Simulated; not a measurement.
# Lu4P4O16, PBE: a self-consistent calculation at fixed positions

Program: an electronic-structure code (development build), plane waves with its own PAW datasets. The cell is strained, with displaced atoms. It was generated, and needn't be a real material.

## Input

Lengths are in Å, energies in eV and positions fractional. Keys for the starting density, mixing and convergence are left out.

```yaml
crystal:
  lattice:
    - [-6.786247, -0.23873, 5.874915]
    - [3.493792, -3.365227, 3.188417]
    - [3.63247, 3.403855, 3.074303]
  atoms:
    - { symbol: Lu, position: [0.062524, 0.310678, 0.822162] }
    - { symbol: Lu, position: [0.558564, 0.819559, 0.318651] }
    - { symbol: Lu, position: [0.425278, 0.182848, 0.685628] }
    - { symbol: Lu, position: [0.930985, 0.680749, 0.190227] }
    - { symbol: P, position: [0.183382, 0.933872, 0.44526] }
    - { symbol: P, position: [0.694896, 0.446248, 0.913368] }
    - { symbol: P, position: [0.303463, 0.561315, 0.055298] }
    - { symbol: P, position: [0.805541, 0.059581, 0.564505] }
    - { symbol: O, position: [0.107296, 0.691917, 0.541548] }
    - { symbol: O, position: [0.600648, 0.170461, 0.026722] }
    - { symbol: O, position: [0.317404, 0.406777, 0.892338] }
    - { symbol: O, position: [0.824641, 0.887465, 0.406355] }
    - { symbol: O, position: [0.111243, 0.042369, 0.188115] }
    - { symbol: O, position: [0.61176, 0.528316, 0.675988] }
    - { symbol: O, position: [0.141424, 0.571513, 0.064595] }
    - { symbol: O, position: [0.64118, 0.061402, 0.569153] }
    - { symbol: O, position: [0.388219, 0.813068, 0.969879] }
    - { symbol: O, position: [0.897753, 0.32114, 0.475352] }
    - { symbol: O, position: [0.353982, 0.944468, 0.436157] }
    - { symbol: O, position: [0.85436, 0.429793, 0.923166] }
    - { symbol: O, position: [0.398914, 0.45884, 0.327445] }
    - { symbol: O, position: [0.885805, 0.965381, 0.801828] }
    - { symbol: O, position: [0.173063, 0.110406, 0.607933] }
    - { symbol: O, position: [0.685386, 0.588447, 0.125194] }
kpoints:
  mp_grid: { grid: [2, 4, 4], shift: [0.0, 0.0, 0.0] }
magnetization:
  spin_polarized: false
scf:
  occupations: { method: fermi_dirac }
  lower_state_search: "off"
hamiltonian:
  pseudopotentials: { kind: paw }
  xc: pbe
basis:
  ecutwfc: 420
```

## Result

- Free energy: -71059.7283 eV per cell, -2960.8220 eV per atom (its zero depends on the PAW datasets)
- Energy extrapolated to zero smearing: -71059.7283 eV per cell
- Valence electrons: 216
- k-points at the start of the run: 20
- Spin: not polarised

Electrons near each atom are the smooth valence density's integral over a sphere (radii in Å: Lu 1.40, P 1.39, O 0.95). The spheres may overlap, only waves up to 11 Å⁻¹ are summed, and the values aren't ionic charges.

| Atom | Electrons |
|---|---|
| Lu 1 | 22.92 |
| Lu 2 | 22.89 |
| Lu 3 | 22.95 |
| Lu 4 | 22.87 |
| P 5 | 9.93 |
| P 6 | 9.48 |
| P 7 | 9.66 |
| P 8 | 10.04 |
| O 9 | 5.98 |
| O 10 | 5.78 |
| O 11 | 5.93 |
| O 12 | 5.86 |
| O 13 | 5.98 |
| O 14 | 6.05 |
| O 15 | 6.00 |
| O 16 | 5.98 |
| O 17 | 5.92 |
| O 18 | 5.86 |
| O 19 | 5.94 |
| O 20 | 6.04 |
| O 21 | 5.85 |
| O 22 | 6.06 |
| O 23 | 5.86 |
| O 24 | 5.77 |

Long-wave Fourier components of the smooth valence density, as its integral over the cell times exp(-iG·r), in electrons:

| h k l | d, Å | Re | Im |
|---|---|---|---|
| 1 0 0 | 8.884 | 0.86 | -1.20 |
| 0 0 1 | 5.492 | -2.35 | 1.65 |
| 0 1 0 | 5.486 | 0.70 | -0.89 |
| 1 0 -1 | 4.949 | 0.26 | -2.05 |
| 1 -1 0 | 4.746 | -0.18 | -1.20 |
| 0 1 1 | 4.700 | 36.4 | -0.76 |
| 1 1 0 | 4.593 | -44.8 | -2.62 |
| 2 0 0 | 4.442 | 37.3 | 3.44 |
| 1 0 1 | 4.436 | 42.7 | 0.17 |
| 1 -1 -1 | 4.409 | -1.15 | 0.88 |
| 1 1 1 | 3.939 | -0.27 | 1.07 |
| 2 0 -1 | 3.680 | -0.28 | 1.70 |
| 2 -1 0 | 3.516 | 1.66 | -0.76 |
| 2 -1 -1 | 3.472 | 97.9 | 5.65 |

This state isn't known to be the ground state.
